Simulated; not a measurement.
# SrS, r2SCAN: a self-consistent calculation at fixed positions

Program: an electronic-structure code (development build), plane waves with its own PAW datasets. The cell is a known structure type with other elements put in, at an estimated volume. It was generated, and needn't be a real material.

## Input

Lengths are in Å, energies in eV and positions fractional. Keys for the starting density, mixing and convergence are left out.

```yaml
crystal:
  lattice:
    - [0.0, 3.060644, 3.060644]
    - [3.060644, 0.0, 3.060644]
    - [3.060644, 3.060644, 0.0]
  atoms:
    - { symbol: Sr, position: [0.0, 0.0, 0.0] }
    - { symbol: S, position: [0.5, 0.5, 0.5] }
kpoints:
  mp_grid: { grid: [5, 5, 5], shift: [0.0, 0.0, 0.0] }
magnetization:
  spin_polarized: false
scf:
  occupations: { method: fermi_dirac }
  lower_state_search: "off"
hamiltonian:
  pseudopotentials: { kind: paw }
  xc: r2scan
basis:
  ecutwfc: 500
```

## Result

- Free energy: -4465.8520 eV per cell, -2232.9260 eV per atom (its zero depends on the PAW datasets)
- Energy extrapolated to zero smearing: -4465.8520 eV per cell
- Valence electrons: 16
- k-points at the start of the run: 10
- Spin: not polarised

Electrons near each atom are the smooth valence density's integral over a sphere (radii in Å: Sr 1.40, S 1.32). The spheres may overlap, only waves up to 11 Å⁻¹ are summed, and the values aren't ionic charges.

| Atom | Electrons |
|---|---|
| Sr 1 | 8.00 |
| S 2 | 5.36 |

Long-wave Fourier components of the smooth valence density, as its integral over the cell times exp(-iG·r), in electrons:

| h k l | d, Å | Re | Im |
|---|---|---|---|
| 1 1 1 | 3.534 | 2.02 | 0.00 |
| 0 0 1 | 3.534 | 2.02 | 0.00 |
| 0 1 0 | 3.534 | 2.02 | 0.00 |
| 1 0 0 | 3.534 | 2.02 | 0.00 |
| 0 1 1 | 3.061 | 7.56 | 0.00 |
| 1 0 1 | 3.061 | 7.56 | 0.00 |
| 1 1 0 | 3.061 | 7.56 | 0.00 |
| 1 1 2 | 2.164 | 3.84 | 0.00 |
| 1 -1 0 | 2.164 | 3.84 | 0.00 |
| 0 1 -1 | 2.164 | 3.84 | 0.00 |
| 1 0 -1 | 2.164 | 3.84 | 0.00 |
| 1 2 1 | 2.164 | 3.84 | 0.00 |
| 2 1 1 | 2.164 | 3.84 | 0.00 |
| 1 -1 1 | 1.846 | 1.46 | 0.00 |

This state isn't known to be the ground state.
